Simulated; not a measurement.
# BaErS2, PBE: a self-consistent calculation at fixed positions

Program: an electronic-structure code (development build), plane waves with its own PAW datasets. The cell is a known structure type with other elements put in, then strained and with its atoms displaced. It was generated, and needn't be a real material.

## Input

Lengths are in Å, energies in eV and positions fractional. Keys for the starting density, mixing and convergence are left out.

```yaml
crystal:
  lattice:
    - [1.982027, 3.493208, -0.042075]
    - [-2.082351, 3.55113, -0.017604]
    - [-2.093573, 1.140128, 7.365765]
  atoms:
    - { symbol: Ba, position: [0.969201, 0.028166, 0.98566] }
    - { symbol: Er, position: [0.503074, 0.004883, 0.484543] }
    - { symbol: S, position: [0.232267, 0.517038, 0.709515] }
    - { symbol: S, position: [0.719707, 0.470613, 0.28656] }
kpoints:
  mp_grid: { grid: [5, 5, 3], shift: [0.0, 0.0, 0.5] }
magnetization:
  spin_polarized: false
scf:
  occupations: { method: fermi_dirac }
  lower_state_search: "off"
hamiltonian:
  pseudopotentials: { kind: paw }
  xc: pbe
basis:
  ecutwfc: 420
```

## Result

- Free energy: -19847.9947 eV per cell, -4961.9987 eV per atom (its zero depends on the PAW datasets)
- Energy extrapolated to zero smearing: -19847.7016 eV per cell
- Valence electrons: 44
- k-points at the start of the run: 38
- Spin: not polarised

Electrons near each atom are the smooth valence density's integral over a sphere (radii in Å: Ba 1.40, Er 1.40, S 1.32). The spheres may overlap, only waves up to 11 Å⁻¹ are summed, and the values aren't ionic charges.

| Atom | Electrons |
|---|---|
| Ba 1 | 7.41 |
| Er 2 | 20.00 |
| S 3 | 5.39 |
| S 4 | 5.41 |

Long-wave Fourier components of the smooth valence density, as its integral over the cell times exp(-iG·r), in electrons:

| h k l | d, Å | Re | Im |
|---|---|---|---|
| 0 0 1 | 7.362 | -14.6 | -1.25 |
| 0 0 2 | 3.681 | 14.2 | 3.85 |
| 0 1 1 | 3.519 | -10.8 | -1.41 |
| 1 1 0 | 3.486 | -10.2 | 1.11 |
| 1 0 0 | 3.424 | -11.8 | 1.09 |
| 0 1 0 | 3.389 | 13.3 | -1.48 |
| 1 1 1 | 3.338 | 13.4 | -0.12 |
| 1 0 -1 | 3.334 | 13.5 | -2.24 |
| 0 1 2 | 2.997 | 22.9 | 2.70 |
| 1 1 -1 | 2.992 | 22.7 | -1.49 |
| 1 0 1 | 2.917 | 22.4 | 2.83 |
| 0 1 -1 | 2.771 | -9.19 | 1.04 |
| 1 0 -2 | 2.758 | -8.35 | 3.27 |
| 1 1 2 | 2.730 | -9.53 | -1.14 |

This state isn't known to be the ground state.
